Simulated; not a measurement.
# Mo8Fe4, r2SCAN: a self-consistent calculation at fixed positions

Program: an electronic-structure code (development build), plane waves with its own PAW datasets. The cell is a known structure type with other elements put in, at an estimated volume. It was generated, and needn't be a real material.

## Input

Lengths are in Å, energies in eV and positions fractional. Keys for the starting density, mixing and convergence are left out.

```yaml
crystal:
  lattice:
    - [4.947848, 0.0, 0.0]
    - [-2.473924, 4.284967, 0.0]
    - [0.0, 0.0, 8.05033]
  atoms:
    - { symbol: Mo, position: [0.83031, 0.66062, 0.25] }
    - { symbol: Mo, position: [0.16969, 0.83031, 0.75] }
    - { symbol: Mo, position: [0.33938, 0.16969, 0.25] }
    - { symbol: Mo, position: [0.16969, 0.33938, 0.75] }
    - { symbol: Mo, position: [0.83031, 0.16969, 0.25] }
    - { symbol: Mo, position: [0.66062, 0.83031, 0.75] }
    - { symbol: Mo, position: [0.0, 0.0, 0.0] }
    - { symbol: Mo, position: [0.0, 0.0, 0.5] }
    - { symbol: Fe, position: [0.3333, 0.6667, 0.06161] }
    - { symbol: Fe, position: [0.6666, 0.3333, 0.56161] }
    - { symbol: Fe, position: [0.3333, 0.6667, 0.43839] }
    - { symbol: Fe, position: [0.6667, 0.3334, 0.93839] }
kpoints:
  mp_grid: { grid: [4, 4, 3], shift: [0.0, 0.0, 0.0] }
magnetization:
  spin_polarized: false
scf:
  occupations: { method: fermi_dirac, width: 0.1076 }
  lower_state_search: "off"
hamiltonian:
  pseudopotentials: { kind: paw }
  xc: r2scan
basis:
  ecutwfc: 500
```

## Result

- Free energy: -57672.3337 eV per cell, -4806.0278 eV per atom (its zero depends on the PAW datasets)
- Energy extrapolated to zero smearing: -57672.1215 eV per cell
- Valence electrons: 176
- k-points at the start of the run: 17
- Spin: not polarised

Electrons near each atom are the smooth valence density's integral over a sphere (radii in Å: Mo 1.40, Fe 1.40). The spheres may overlap, only waves up to 11 Å⁻¹ are summed, and the values aren't ionic charges.

| Atom | Electrons |
|---|---|
| Mo 1 | 13.35 |
| Mo 2 | 13.34 |
| Mo 3 | 13.35 |
| Mo 4 | 13.35 |
| Mo 5 | 13.34 |
| Mo 6 | 13.35 |
| Mo 7 | 13.36 |
| Mo 8 | 13.36 |
| Fe 9 | 15.60 |
| Fe 10 | 15.60 |
| Fe 11 | 15.60 |
| Fe 12 | 15.60 |

Long-wave Fourier components of the smooth valence density, as its integral over the cell times exp(-iG·r), in electrons:

| h k l | d, Å | Re | Im |
|---|---|---|---|
| 0 1 0 | 4.285 | 2.67 | 0.00 |
| 1 0 0 | 4.285 | 2.67 | 0.00 |
| 1 -1 0 | 4.285 | 2.66 | -0.01 |
| 0 0 2 | 4.025 | -1.97 | 0.00 |
| 0 1 1 | 3.783 | -0.35 | 0.00 |
| 0 1 -1 | 3.783 | 0.34 | 0.01 |
| 1 0 1 | 3.783 | 0.35 | 0.00 |
| 1 0 -1 | 3.783 | -0.34 | 0.01 |
| 1 -1 1 | 3.783 | -0.35 | 0.01 |
| 1 -1 -1 | 3.783 | 0.35 | -0.01 |
| 0 1 2 | 2.934 | -7.69 | 0.00 |
| 0 1 -2 | 2.934 | -7.69 | 0.01 |
| 1 0 2 | 2.934 | -7.69 | 0.00 |
| 1 0 -2 | 2.934 | -7.69 | -0.01 |

This state isn't known to be the ground state.
